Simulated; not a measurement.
# Ag3Ca3As3, PBE: a self-consistent calculation at fixed positions

Program: an electronic-structure code (development build), plane waves with its own PAW datasets. The cell is strained, with displaced atoms. It was generated, and needn't be a real material.

## Input

Lengths are in Å, energies in eV and positions fractional. Keys for the starting density, mixing and convergence are left out.

```yaml
crystal:
  lattice:
    - [7.122837, -0.049706, -0.075956]
    - [-3.604465, 6.162546, 0.126111]
    - [-0.045021, 0.06032, 4.339313]
  atoms:
    - { symbol: Ag, position: [0.250536, 0.005742, 0.982697] }
    - { symbol: Ag, position: [0.756779, 0.756277, 0.995754] }
    - { symbol: Ag, position: [0.014564, 0.251074, 0.98843] }
    - { symbol: Ca, position: [0.583022, 0.003543, 0.515123] }
    - { symbol: Ca, position: [0.416982, 0.404312, 0.504489] }
    - { symbol: Ca, position: [0.001569, 0.597366, 0.510222] }
    - { symbol: As, position: [0.334732, 0.66447, 0.008283] }
    - { symbol: As, position: [0.677165, 0.341382, 0.001485] }
    - { symbol: As, position: [0.001792, 0.001366, 0.500394] }
kpoints:
  mp_grid: { grid: [3, 3, 4], shift: [0.0, 0.5, 0.0] }
magnetization:
  spin_polarized: false
scf:
  occupations: { method: fermi_dirac, width: 0.0102 }
  lower_state_search: "off"
hamiltonian:
  pseudopotentials: { kind: paw }
  xc: pbe
basis:
  ecutwfc: 420
```

## Result

- Free energy: -42797.5297 eV per cell, -4755.2811 eV per atom (its zero depends on the PAW datasets)
- Energy extrapolated to zero smearing: -42797.5297 eV per cell
- Valence electrons: 132
- k-points at the start of the run: 19
- Spin: not polarised

Electrons near each atom are the smooth valence density's integral over a sphere (radii in Å: Ag 1.40, Ca 1.40, As 1.40). The spheres may overlap, only waves up to 11 Å⁻¹ are summed, and the values aren't ionic charges.

| Atom | Electrons |
|---|---|
| Ag 1 | 18.10 |
| Ag 2 | 18.10 |
| Ag 3 | 18.10 |
| Ca 4 | 8.49 |
| Ca 5 | 8.50 |
| Ca 6 | 8.51 |
| As 7 | 14.14 |
| As 8 | 14.16 |
| As 9 | 14.16 |

Long-wave Fourier components of the smooth valence density, as the integral over the cell of the density times exp(-iG·r), in electrons:

| h k l | d, Å | Re | Im |
|---|---|---|---|
| 1 -1 0 | 6.196 | 13.3 | -1.28 |
| 0 1 0 | 6.136 | 11.5 | -0.59 |
| 1 0 0 | 6.123 | 12.2 | -1.34 |
| 0 0 1 | 4.337 | 36.8 | 3.86 |
| 1 -1 -1 | 3.608 | -3.06 | 1.10 |
| 0 1 1 | 3.589 | -3.45 | 1.96 |
| 1 -2 0 | 3.568 | 12.6 | -14.0 |
| 2 -1 0 | 3.561 | 14.9 | 14.3 |
| 1 0 -1 | 3.546 | -3.28 | -1.72 |
| 1 0 1 | 3.533 | -2.01 | 0.53 |
| 1 1 0 | 3.526 | 9.60 | -15.5 |
| 1 -1 1 | 3.501 | -1.26 | 1.42 |
| 0 1 -1 | 3.496 | -5.39 | -2.12 |
| 2 -2 0 | 3.098 | -2.06 | 1.21 |

This state isn't known to be the ground state.
